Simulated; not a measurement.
# ErO4Bi2Cl, r2SCAN: a self-consistent calculation at fixed positions

Program: an electronic-structure code (development build), plane waves with its own PAW datasets. The cell is a slab in vacuum. It was generated, and needn't be a real material.

## Input

Lengths are in Å, energies in eV and positions fractional. Keys for the starting density, mixing and convergence are left out.

```yaml
crystal:
  lattice:
    - [3.788144, 0.0, 0.0]
    - [0.63082, 17.865661, 0.0]
    - [0.0, 0.0, 9.282271]
  atoms:
    - { symbol: Er, position: [0.054786, 0.034043, 0.001704] }
    - { symbol: O, position: [0.002679, 0.467728, 0.000521] }
    - { symbol: O, position: [0.478319, 0.440796, 0.183027] }
    - { symbol: O, position: [0.994693, 0.610161, 0.006415] }
    - { symbol: O, position: [0.530329, 0.117979, 0.054759] }
    - { symbol: Bi, position: [0.472844, 0.879185, 0.159045] }
    - { symbol: Bi, position: [0.466682, 0.678858, 0.056447] }
    - { symbol: Cl, position: [0.985543, 0.265221, 0.115603] }
kpoints:
  mp_grid: { grid: [5, 1, 1], shift: [0.5, 0.5, 0.0] }
magnetization:
  spin_polarized: false
scf:
  occupations: { method: fermi_dirac }
  lower_state_search: standard
hamiltonian:
  pseudopotentials: { kind: paw }
  xc: r2scan
basis:
  ecutwfc: 500
```

## Result

- Free energy: -40256.9007 eV per cell, -5032.1126 eV per atom (its zero depends on the PAW datasets)
- Energy extrapolated to zero smearing: -40256.4302 eV per cell
- Valence electrons: 83
- k-points at the start of the run: 3
- Spin: not polarised

Electrons near each atom are the smooth valence density's integral over a sphere (radii in Å: Er 1.40, O 0.95, Bi 1.40, Cl 1.28). The spheres may overlap, only waves up to 11 Å⁻¹ are summed, and the values aren't ionic charges.

| Atom | Electrons |
|---|---|
| Er 1 | 19.76 |
| O 2 | 5.03 |
| O 3 | 5.03 |
| O 4 | 5.41 |
| O 5 | 5.39 |
| Bi 6 | 12.69 |
| Bi 7 | 12.54 |
| Cl 8 | 5.83 |

Long-wave Fourier components of the smooth valence density, as its integral over the cell times exp(-iG·r), in electrons:

| h k l | d, Å | Re | Im |
|---|---|---|---|
| 0 1 0 | 17.866 | 13.0 | 7.98 |
| 0 0 1 | 9.282 | 65.6 | -28.8 |
| 0 2 0 | 8.933 | 15.6 | -9.32 |
| 0 1 1 | 8.237 | 15.7 | 2.52 |
| 0 1 -1 | 8.237 | 6.50 | 7.86 |
| 0 2 1 | 6.436 | 23.9 | -14.8 |
| 0 2 -1 | 6.436 | 5.36 | -18.4 |
| 0 3 0 | 5.955 | 12.6 | -6.72 |
| 0 3 1 | 5.012 | 20.2 | -4.49 |
| 0 3 -1 | 5.012 | 12.0 | -13.5 |
| 0 0 2 | 4.641 | 33.7 | -30.7 |
| 0 1 2 | 4.492 | 12.5 | -2.13 |
| 0 1 -2 | 4.492 | 3.09 | 3.49 |
| 0 4 0 | 4.466 | -3.24 | 2.38 |

This state isn't known to be the ground state.
